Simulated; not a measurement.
# CMg, B3LYP5: a self-consistent calculation at fixed positions

Program: an electronic-structure code (development build), plane waves with its own PAW datasets. The cell is a known structure type with other elements put in, then strained and with its atoms displaced. It was generated, and needn't be a real material.

## Input

Lengths are in Å, energies in eV and positions fractional. Keys for the starting density, mixing and convergence are left out.

```yaml
crystal:
  lattice:
    - [3.440884, -0.023581, 0.026543]
    - [-0.023581, 3.352822, -0.027249]
    - [0.026543, -0.027249, 3.508334]
  atoms:
    - { symbol: C, position: [0.969974, 0.962025, 0.980798] }
    - { symbol: Mg, position: [0.377624, 0.502056, 0.580587] }
kpoints:
  mp_grid: { grid: [3, 3, 3], shift: [0, 0, 0] }
magnetization:
  spin_polarized: false
scf:
  occupations: { method: fermi_dirac, width: 0.0846 }
hamiltonian:
  pseudopotentials: { kind: paw }
  xc: b3lyp5
basis:
  ecutwfc: 420
```

## Result

The hybrid ran on the mesh above. Its free energy and density were then corrected to a 5×5×5 mesh, by adding the change that a BLYP run showed between the two meshes.

- Free energy: -2173.1390 eV per cell, -1086.5695 eV per atom (its zero depends on the PAW datasets)
- Valence electrons: 14
- k-points at the start of the run: 14
- Spin: not polarised

Electrons near each atom are the smooth valence density's integral over a sphere (radii in Å: C 1.06, Mg 1.40). The spheres may overlap, only waves up to 11 Å⁻¹ are summed, and the values aren't ionic charges.

| Atom | Electrons |
|---|---|
| C 1 | 3.11 |
| Mg 2 | 8.62 |

Long-wave Fourier components of the smooth valence density, as its integral over the cell times exp(-iG·r), in electrons:

| h k l | d, Å | Re | Im |
|---|---|---|---|
| 0 0 1 | 3.508 | -3.85 | 4.00 |
| 1 0 0 | 3.440 | -2.71 | -4.70 |
| 0 1 0 | 3.352 | -4.83 | 0.72 |
| 1 0 1 | 2.475 | 7.82 | 2.18 |
| 0 1 -1 | 2.443 | 7.25 | 3.24 |
| 1 0 -1 | 2.438 | 3.38 | 6.26 |
| 1 -1 0 | 2.418 | 6.07 | 4.44 |
| 0 1 1 | 2.405 | 6.94 | -2.64 |
| 1 1 0 | 2.385 | 5.99 | 4.99 |
| 1 -1 1 | 2.011 | -4.56 | -1.51 |
| 1 1 -1 | 1.973 | -0.84 | -5.19 |
| 1 1 1 | 1.971 | -4.75 | -0.92 |
| 1 -1 -1 | 1.970 | -0.69 | -5.68 |
| 0 0 2 | 1.754 | 3.46 | -4.32 |

This state isn't known to be the ground state.
